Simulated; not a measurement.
# O5NdNbBa2, r2SCAN: a self-consistent calculation at fixed positions

Program: an electronic-structure code (development build), plane waves with its own PAW datasets. The cell is a crystal's, with a point defect. It was generated, and needn't be a real material.

## Input

Lengths are in Å, energies in eV and positions fractional. Keys for the starting density, mixing and convergence are left out.

```yaml
crystal:
  lattice:
    - [2.965595, 2.95912, 4.192589]
    - [2.968341, -2.960778, 4.191814]
    - [2.991857, 2.958016, -4.196565]
  atoms:
    - { symbol: O, position: [0.296811, 0.948495, 0.188882] }
    - { symbol: O, position: [0.236272, 0.520343, 0.810669] }
    - { symbol: O, position: [0.710737, 0.043309, 0.799608] }
    - { symbol: O, position: [0.75548, 0.482714, 0.188908] }
    - { symbol: Nd, position: [0.000608, 0.50589, 0.499169] }
    - { symbol: O, position: [0.26919, 0.551524, 0.271364] }
    - { symbol: Nb, position: [0.501635, 0.505899, 0.997413] }
    - { symbol: Ba, position: [0.752286, 0.993075, 0.249055] }
    - { symbol: Ba, position: [0.250841, 0.004934, 0.757658] }
kpoints:
  mp_grid: { grid: [4, 4, 4], shift: [0.0, 0.0, 0.5] }
magnetization:
  spin_polarized: false
scf:
  occupations: { method: fermi_dirac, width: 0.0163 }
  lower_state_search: standard
hamiltonian:
  pseudopotentials: { kind: paw }
  xc: r2scan
basis:
  ecutwfc: 500
```

## Result

- Free energy: -26690.6587 eV per cell, -2965.6287 eV per atom (its zero depends on the PAW datasets)
- Energy extrapolated to zero smearing: -26690.6539 eV per cell
- Valence electrons: 77
- k-points at the start of the run: 32
- Spin: not polarised

Electrons near each atom are the smooth valence density's integral over a sphere (radii in Å: O 0.95, Nd 1.40, Nb 1.40, Ba 1.40). The spheres may overlap, only waves up to 11 Å⁻¹ are summed, and the values aren't ionic charges.

| Atom | Electrons |
|---|---|
| O 1 | 5.81 |
| O 2 | 5.79 |
| O 3 | 5.77 |
| O 4 | 5.81 |
| Nd 5 | 11.73 |
| O 6 | 5.77 |
| Nb 7 | 12.42 |
| Ba 8 | 7.40 |
| Ba 9 | 7.41 |

Long-wave Fourier components of the smooth valence density, as its integral over the cell times exp(-iG·r), in electrons:

| h k l | d, Å | Re | Im |
|---|---|---|---|
| 0 0 1 | 4.868 | 7.04 | -5.02 |
| 1 1 0 | 4.850 | 2.50 | 4.80 |
| 1 0 0 | 4.838 | -2.44 | -5.15 |
| 0 1 -1 | 4.836 | -3.05 | -5.15 |
| 0 1 0 | 4.202 | -12.6 | 2.77 |
| 1 0 1 | 4.198 | -12.8 | 1.04 |
| 1 1 -1 | 4.195 | 21.8 | 0.22 |
| 1 1 1 | 2.980 | 7.08 | -3.51 |
| 1 0 -1 | 2.973 | -15.9 | -0.44 |
| 0 1 -2 | 2.971 | -16.2 | 0.48 |
| 1 2 -1 | 2.964 | -15.7 | -1.73 |
| 2 1 0 | 2.963 | -15.5 | -1.06 |
| 1 -1 1 | 2.960 | 6.65 | 0.40 |
| 0 1 1 | 2.541 | 2.91 | 3.82 |

This state isn't known to be the ground state.
